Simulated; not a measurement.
# Al4Ti2, a composed functional: a self-consistent calculation at fixed positions

Program: an electronic-structure code (development build), plane waves with its own PAW datasets. The cell is strained, with displaced atoms. It was generated, and needn't be a real material.

## Input

Lengths are in Å, energies in eV and positions fractional. Keys for the starting density, mixing and convergence are left out.

```yaml
crystal:
  lattice:
    - [-0.017982, 4.00483, 0.003057]
    - [6.158324, -2.02988, 0.009572]
    - [-0.0074, -0.003113, -4.080579]
  atoms:
    - { symbol: Al, position: [0.996058, 0.000463, 0.990104] }
    - { symbol: Al, position: [0.1727, 0.345914, 0.503695] }
    - { symbol: Al, position: [0.811465, 0.638789, 0.50037] }
    - { symbol: Ti, position: [0.357775, 0.70604, 0.991284] }
    - { symbol: Ti, position: [0.635937, 0.283782, 0.00352] }
    - { symbol: Al, position: [0.493623, 0.986612, 0.507396] }
kpoints:
  mp_grid: { grid: [3, 2, 3], shift: [0, 0, 0] }
magnetization:
  spin_polarized: false
scf:
  occupations: { method: fermi_dirac, width: 0.0397 }
hamiltonian:
  pseudopotentials: { kind: paw }
  xc:
    exchange: pbe
    correlation: pbe
    exx: { coeff: 0.465, omega: 0.31 }
basis:
  ecutwfc: 420
```

## Result

The hybrid ran on the mesh above. Its free energy and density were then corrected to a 5×3×5 mesh, by adding the change that a PBE run showed between the two meshes.

- Free energy: -7152.4224 eV per cell, -1192.0704 eV per atom (its zero depends on the PAW datasets)
- Valence electrons: 36
- k-points at the start of the run: 10
- Spin: not polarised

Electrons near each atom are the smooth valence density's integral over a sphere (radii in Å: Al 1.40, Ti 1.40). The spheres may overlap, only waves up to 11 Å⁻¹ are summed, and the values aren't ionic charges.

| Atom | Electrons |
|---|---|
| Al 1 | 2.31 |
| Al 2 | 2.17 |
| Al 3 | 2.17 |
| Ti 4 | 10.79 |
| Ti 5 | 10.79 |
| Al 6 | 2.29 |

Long-wave Fourier components of the smooth valence density, as its integral over the cell times exp(-iG·r), in electrons:

| h k l | d, Å | Re | Im |
|---|---|---|---|
| 0 1 0 | 6.149 | -3.42 | -0.11 |
| 0 0 1 | 4.081 | 15.4 | 0.48 |
| 1 -1 0 | 3.818 | -9.05 | 0.21 |
| 1 0 0 | 3.798 | -10.1 | -0.18 |
| 0 1 -1 | 3.406 | -2.20 | -0.16 |
| 0 1 1 | 3.394 | -3.38 | -0.17 |
| 0 2 0 | 3.075 | -12.1 | -0.76 |
| 1 -2 0 | 2.878 | 11.9 | -0.45 |
| 1 1 0 | 2.852 | 11.4 | 0.50 |
| 1 -1 -1 | 2.788 | -7.09 | 0.20 |
| 1 -1 1 | 2.787 | -7.96 | -0.04 |
| 1 0 -1 | 2.784 | -8.63 | -0.02 |
| 1 0 1 | 2.776 | -7.79 | -0.28 |
| 0 2 -1 | 2.460 | -10.6 | -0.54 |

This state isn't known to be the ground state.
